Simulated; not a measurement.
# Rb, PBE: a self-consistent calculation at fixed positions

Program: an electronic-structure code (development build), plane waves with its own PAW datasets. The system is an isolated atom, molecule or cluster in a periodic box.

## Input

Lengths are in Å, energies in eV and positions fractional. Keys for the starting density, mixing and convergence are left out.

```yaml
crystal:
  lattice:
    - [8.573625, 0.0, 0.0]
    - [0.0, 6.706638, 0.0]
    - [0.0, 0.0, 6.722614]
  atoms:
    - { symbol: Rb, position: [0.022343, 0.44439, 0.000216] }
kpoints:
  mp_grid: { grid: [1, 1, 1], shift: [0.0, 0.0, 0.0] }
magnetization:
  spin_polarized: false
scf:
  occupations: { method: fermi_dirac }
  lower_state_search: "off"
hamiltonian:
  pseudopotentials: { kind: paw }
  xc: pbe
basis:
  ecutwfc: 420
```

## Result

- Free energy: -3267.2496 eV per cell, -3267.2496 eV per atom (its zero depends on the PAW datasets)
- Energy extrapolated to zero smearing: -3267.1803 eV per cell
- Valence electrons: 9
- k-points at the start of the run: 1
- Spin: not polarised

Electrons near each atom are the smooth valence density's integral over a sphere (radii in Å: Rb 1.40). The spheres may overlap, only waves up to 11 Å⁻¹ are summed, and the values aren't ionic charges.

| Atom | Electrons |
|---|---|
| Rb 1 | 7.41 |

Long-wave Fourier components of the smooth valence density, as its integral over the cell times exp(-iG·r), in electrons:

| h k l | d, Å | Re | Im |
|---|---|---|---|
| 1 0 0 | 8.574 | 7.72 | -1.09 |
| 0 0 1 | 6.723 | 7.15 | -0.01 |
| 0 1 0 | 6.707 | -6.72 | -2.45 |
| 1 0 1 | 5.290 | 6.47 | -0.92 |
| 1 0 -1 | 5.290 | 6.48 | -0.91 |
| 1 1 0 | 5.282 | -6.39 | -1.36 |
| 1 -1 0 | 5.282 | -5.77 | 3.07 |
| 0 1 1 | 4.748 | -5.80 | -2.10 |
| 0 1 -1 | 4.748 | -5.79 | -2.12 |
| 2 0 0 | 4.287 | 5.65 | -1.63 |
| 1 1 1 | 4.154 | -5.57 | -1.17 |
| 1 1 -1 | 4.154 | -5.57 | -1.19 |
| 1 -1 1 | 4.154 | -5.02 | 2.69 |
| 1 -1 -1 | 4.154 | -5.03 | 2.67 |

This state isn't known to be the ground state.
